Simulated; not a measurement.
# Ni5Al3, PBE: a self-consistent calculation at fixed positions

Program: an electronic-structure code (development build), plane waves with its own PAW datasets. The cell is a known structure type with other elements put in, then strained and with its atoms displaced. It was generated, and needn't be a real material.

## Input

Lengths are in Å, energies in eV and positions fractional. Keys for the starting density, mixing and convergence are left out.

```yaml
crystal:
  lattice:
    - [0.01003, 3.365624, 0.055505]
    - [3.368421, 0.01003, 0.03022]
    - [1.616289, 1.553865, -7.893407]
  atoms:
    - { symbol: Ni, position: [0.992631, 0.01038, 0.00194] }
    - { symbol: Al, position: [0.193558, 0.207307, 0.643771] }
    - { symbol: Al, position: [0.863956, 0.81616, 0.378889] }
    - { symbol: Ni, position: [0.581793, 0.070886, 0.817762] }
    - { symbol: Ni, position: [0.073227, 0.628722, 0.821582] }
    - { symbol: Ni, position: [0.39211, 0.912819, 0.183858] }
    - { symbol: Ni, position: [0.936985, 0.432694, 0.178406] }
    - { symbol: Al, position: [0.500835, 0.525513, 0.997342] }
kpoints:
  mp_grid: { grid: [5, 5, 3], shift: [0.0, 0.0, 0.5] }
magnetization:
  spin_polarized: false
scf:
  occupations: { method: fermi_dirac }
  lower_state_search: "off"
hamiltonian:
  pseudopotentials: { kind: paw }
  xc: pbe
basis:
  ecutwfc: 420
```

## Result

- Free energy: -30807.4352 eV per cell, -3850.9294 eV per atom (its zero depends on the PAW datasets)
- Energy extrapolated to zero smearing: -30807.3626 eV per cell
- Valence electrons: 99
- k-points at the start of the run: 38
- Spin: not polarised

Electrons near each atom are the smooth valence density's integral over a sphere (radii in Å: Ni 1.38, Al 1.40). The spheres may overlap, only waves up to 11 Å⁻¹ are summed, and the values aren't ionic charges.

| Atom | Electrons |
|---|---|
| Ni 1 | 19.24 |
| Al 2 | 2.72 |
| Al 3 | 2.38 |
| Ni 4 | 18.86 |
| Ni 5 | 18.90 |
| Ni 6 | 18.70 |
| Ni 7 | 18.73 |
| Al 8 | 4.04 |

Long-wave Fourier components of the smooth valence density, as its integral over the cell times exp(-iG·r), in electrons:

| h k l | d, Å | Re | Im |
|---|---|---|---|
| 0 0 1 | 7.932 | 45.5 | -0.01 |
| 0 0 2 | 3.966 | -23.2 | -0.08 |
| 1 0 0 | 3.313 | 16.6 | -2.29 |
| 0 1 0 | 3.307 | 16.1 | 4.94 |
| 0 1 1 | 3.283 | 12.2 | 4.79 |
| 1 0 1 | 3.269 | 11.5 | -2.20 |
| 1 0 -1 | 2.882 | 17.3 | 1.30 |
| 0 1 -1 | 2.864 | 14.4 | -1.59 |
| 0 1 2 | 2.818 | 7.38 | -1.50 |
| 1 0 2 | 2.797 | 9.32 | 0.97 |
| 0 0 3 | 2.644 | -35.5 | -0.21 |
| 1 1 1 | 2.387 | -34.7 | 1.81 |
| 1 -1 0 | 2.374 | -34.7 | -3.18 |
| 1 0 -2 | 2.348 | 13.4 | 3.69 |

This state isn't known to be the ground state.
